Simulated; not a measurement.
# Fe2Nb2O8, PBE +U: a self-consistent calculation at fixed positions

Program: an electronic-structure code (development build), plane waves with its own PAW datasets. The cell is strained, with displaced atoms. It was generated, and needn't be a real material.

## Input

Lengths are in Å, energies in eV and positions fractional. Keys for the starting density, mixing and convergence are left out.

```yaml
crystal:
  lattice:
    - [4.915311, -0.01844, -0.003945]
    - [-0.020712, 5.558125, 0.034753]
    - [-0.00845, 0.028759, 4.590623]
  atoms:
    - { symbol: Fe, position: [0.233288, 0.644982, 0.511397], spin: 4.0 }
    - { symbol: Fe, position: [0.759548, 0.336176, 0.519771], spin: -4.0 }
    - { symbol: Nb, position: [0.236241, 0.156939, 0.035458], spin: 1.0 }
    - { symbol: Nb, position: [0.728224, 0.823827, 0.998383], spin: -1.0 }
    - { symbol: O, position: [0.930281, 0.094498, 0.77723] }
    - { symbol: O, position: [0.569017, 0.135201, 0.239581] }
    - { symbol: O, position: [0.07333, 0.892441, 0.236816] }
    - { symbol: O, position: [0.405691, 0.872277, 0.788259] }
    - { symbol: O, position: [0.409765, 0.39847, 0.73659] }
    - { symbol: O, position: [0.055306, 0.382469, 0.236314] }
    - { symbol: O, position: [0.608264, 0.620035, 0.263769] }
    - { symbol: O, position: [0.922058, 0.584654, 0.738774] }
kpoints:
  mp_grid: { grid: [4, 3, 4], shift: [0.5, 0.5, 0.0] }
magnetization:
  spin_polarized: true
scf:
  occupations: { method: fermi_dirac, width: 0.1317 }
hamiltonian:
  pseudopotentials: { kind: paw }
  xc: pbe
  hubbard: { projectors: atomic, sites: [{ species: Fe, l: d, u_eff: 2.92 }] }
basis:
  ecutwfc: 420
```

## Result

- Free energy: -22605.3606 eV per cell, -1883.7801 eV per atom (its zero depends on the PAW datasets)
- Energy extrapolated to zero smearing: -22605.3577 eV per cell
- Valence electrons: 106
- k-points at the start of the run: 24
- Spin: collinear
- Total spin moment of the cell: about 0.0 μB

Electrons near each atom are the smooth valence density's integral over a sphere (radii in Å: Fe 1.40, Nb 1.40, O 0.95). The spheres may overlap, only waves up to 11 Å⁻¹ are summed, and the values aren't ionic charges. The spin moments are the program's own, from other spheres that don't overlap.

| Atom | Electrons | Spin moment, μB |
|---|---|---|
| Fe 1 | 15.92 | 3.69 |
| Fe 2 | 16.07 | -3.71 |
| Nb 3 | 12.54 | -0.01 |
| Nb 4 | 12.38 | 0.00 |
| O 5 | 5.83 | -0.09 |
| O 6 | 5.80 | -0.05 |
| O 7 | 5.84 | 0.05 |
| O 8 | 5.83 | 0.06 |
| O 9 | 5.73 | 0.04 |
| O 10 | 5.84 | -0.02 |
| O 11 | 5.85 | -0.01 |
| O 12 | 5.79 | 0.03 |

Long-wave Fourier components of the smooth valence density, as its integral over the cell times exp(-iG·r), in electrons:

| h k l | d, Å | Re | Im |
|---|---|---|---|
| 0 1 0 | 5.558 | -6.53 | -0.59 |
| 1 0 0 | 4.915 | 3.20 | 0.33 |
| 0 0 1 | 4.590 | -5.94 | 0.51 |
| 1 -1 0 | 3.696 | -7.40 | 0.44 |
| 1 1 0 | 3.668 | 5.56 | -2.65 |
| 0 1 1 | 3.561 | 22.2 | -1.69 |
| 0 1 -1 | 3.518 | 25.5 | 4.20 |
| 1 0 -1 | 3.359 | -1.57 | -0.43 |
| 1 0 1 | 3.350 | -1.87 | -0.61 |
| 1 -1 -1 | 2.893 | 30.7 | 4.07 |
| 1 1 1 | 2.875 | -27.9 | -0.30 |
| 1 -1 1 | 2.864 | 25.2 | -2.12 |
| 1 1 -1 | 2.857 | -25.8 | -8.05 |
| 0 2 0 | 2.779 | -7.87 | -1.06 |

This state isn't known to be the ground state.
